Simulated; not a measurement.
# Sb2B4S8Li2, a composed functional: a self-consistent calculation at fixed positions

Program: an electronic-structure code (development build), plane waves with its own PAW datasets. The cell is a known structure type with other elements put in, at an estimated volume. It was generated, and needn't be a real material.

## Input

Lengths are in Å, energies in eV and positions fractional. Keys for the starting density, mixing and convergence are left out.

```yaml
crystal:
  lattice:
    - [5.069441, 0.0, 0.0]
    - [-1.883651, 7.127796, 0.0]
    - [-0.730025, -0.61873, 8.114561]
  atoms:
    - { symbol: Sb, position: [0.3818, 0.5996, 0.29303] }
    - { symbol: Sb, position: [0.6182, 0.4004, 0.70697] }
    - { symbol: B, position: [0.024, 0.95, 0.288] }
    - { symbol: B, position: [0.976, 0.05, 0.712] }
    - { symbol: S, position: [0.35, 0.967, 0.2961] }
    - { symbol: S, position: [0.65, 0.033, 0.7039] }
    - { symbol: Li, position: [0.537, 0.249, 0.0955] }
    - { symbol: Li, position: [0.463, 0.751, 0.9045] }
    - { symbol: S, position: [0.826, 0.743, 0.2816] }
    - { symbol: S, position: [0.174, 0.257, 0.7184] }
    - { symbol: B, position: [0.61, 0.172, 0.278] }
    - { symbol: B, position: [0.39, 0.828, 0.722] }
    - { symbol: S, position: [0.581, 0.346, 0.4222] }
    - { symbol: S, position: [0.419, 0.654, 0.5778] }
    - { symbol: S, position: [0.911, 0.13, 0.293] }
    - { symbol: S, position: [0.089, 0.87, 0.707] }
kpoints:
  mp_grid: { grid: [4, 3, 3], shift: [0.5, 0.0, 0.0] }
magnetization:
  spin_polarized: false
scf:
  occupations: { method: fermi_dirac, width: 0.0123 }
  lower_state_search: "off"
hamiltonian:
  pseudopotentials: { kind: paw }
  xc: { exchange: r2scan, correlation: pbe }
basis:
  ecutwfc: 500
```

## Result

- Free energy: -21272.7093 eV per cell, -1329.5443 eV per atom (its zero depends on the PAW datasets)
- Energy extrapolated to zero smearing: -21272.7090 eV per cell
- Valence electrons: 96
- k-points at the start of the run: 18
- Spin: not polarised

Electrons near each atom are the smooth valence density's integral over a sphere (radii in Å: Sb 1.40, B 1.15, S 1.32, Li 1.40). The spheres may overlap, only waves up to 11 Å⁻¹ are summed, and the values aren't ionic charges.

| Atom | Electrons |
|---|---|
| Sb 1 | 13.25 |
| Sb 2 | 13.25 |
| B 3 | 4.53 |
| B 4 | 4.53 |
| S 5 | 6.10 |
| S 6 | 6.10 |
| Li 7 | 3.08 |
| Li 8 | 3.08 |
| S 9 | 6.01 |
| S 10 | 6.01 |
| B 11 | 4.17 |
| B 12 | 4.17 |
| S 13 | 5.86 |
| S 14 | 5.86 |
| S 15 | 6.27 |
| S 16 | 6.27 |

Long-wave Fourier components of the smooth valence density, as its integral over the cell times exp(-iG·r), in electrons:

| h k l | d, Å | Re | Im |
|---|---|---|---|
| 0 0 1 | 8.115 | -22.8 | 0.00 |
| 0 1 0 | 7.107 | -3.30 | 0.00 |
| 0 1 -1 | 5.560 | -4.85 | 0.00 |
| 0 1 1 | 5.156 | 13.3 | 0.00 |
| 1 0 0 | 4.874 | -21.9 | 0.00 |
| 1 -1 0 | 4.622 | 6.94 | 0.00 |
| 1 0 -1 | 4.388 | 10.8 | 0.00 |
| 1 -1 -1 | 4.107 | -12.7 | 0.00 |
| 0 0 2 | 4.057 | -40.4 | 0.00 |
| 1 0 1 | 3.995 | 0.11 | 0.00 |
| 1 -1 1 | 3.931 | 6.81 | 0.00 |
| 0 1 -2 | 3.645 | 3.28 | 0.00 |
| 1 1 0 | 3.604 | 28.6 | 0.00 |
| 0 2 0 | 3.554 | -0.42 | 0.00 |

This state isn't known to be the ground state.
